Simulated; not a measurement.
# YRh2Ge2, PBE: a self-consistent calculation at fixed positions

Program: an electronic-structure code (development build), plane waves with its own PAW datasets. The cell is a known structure type with other elements put in, at an estimated volume. It was generated, and needn't be a real material.

## Input

Lengths are in Å, energies in eV and positions fractional. Keys for the starting density, mixing and convergence are left out.

```yaml
crystal:
  lattice:
    - [0.0, 4.210533, 0.0]
    - [4.210533, 0.0, 0.0]
    - [2.105267, 2.105267, -4.933433]
  atoms:
    - { symbol: "Y", position: [0.0, 0.0, 0.0] }
    - { symbol: Rh, position: [0.75, 0.25, 0.5] }
    - { symbol: Rh, position: [0.25, 0.75, 0.5] }
    - { symbol: Ge, position: [0.375, 0.375, 0.25] }
    - { symbol: Ge, position: [0.625, 0.625, 0.75] }
kpoints:
  mp_grid: { grid: [5, 5, 4], shift: [0.0, 0.0, 0.0] }
magnetization:
  spin_polarized: false
scf:
  occupations: { method: fermi_dirac, width: 0.1029 }
  lower_state_search: "off"
hamiltonian:
  pseudopotentials: { kind: paw }
  xc: pbe
basis:
  ecutwfc: 420
```

## Result

- Free energy: -25248.7955 eV per cell, -5049.7591 eV per atom (its zero depends on the PAW datasets)
- Energy extrapolated to zero smearing: -25248.7404 eV per cell
- Valence electrons: 73
- k-points at the start of the run: 33
- Spin: not polarised

Electrons near each atom are the smooth valence density's integral over a sphere (radii in Å: Y 1.40, Rh 1.40, Ge 1.40). The spheres may overlap, only waves up to 11 Å⁻¹ are summed, and the values aren't ionic charges.

| Atom | Electrons |
|---|---|
| Y 1 | 8.77 |
| Rh 2 | 16.53 |
| Rh 3 | 16.53 |
| Ge 4 | 13.46 |
| Ge 5 | 13.46 |

Long-wave Fourier components of the smooth valence density, as its integral over the cell times exp(-iG·r), in electrons:

| h k l | d, Å | Re | Im |
|---|---|---|---|
| 0 0 1 | 4.933 | -20.4 | 0.00 |
| 0 1 0 | 3.873 | -8.81 | 0.00 |
| 0 1 1 | 3.873 | -8.81 | 0.00 |
| 1 0 0 | 3.873 | -8.81 | 0.00 |
| 1 0 1 | 3.873 | -8.81 | 0.00 |
| 1 -1 0 | 2.977 | 3.03 | 0.00 |
| 1 1 1 | 2.977 | 3.04 | 0.00 |
| 0 1 2 | 2.592 | 16.8 | 0.00 |
| 0 1 -1 | 2.592 | 16.8 | 0.00 |
| 1 0 -1 | 2.592 | 16.8 | 0.00 |
| 1 0 2 | 2.592 | 16.8 | 0.00 |
| 1 -1 -1 | 2.549 | 22.5 | 0.00 |
| 1 1 0 | 2.549 | 22.5 | 0.00 |
| 1 1 2 | 2.549 | 22.5 | 0.00 |

This state isn't known to be the ground state.
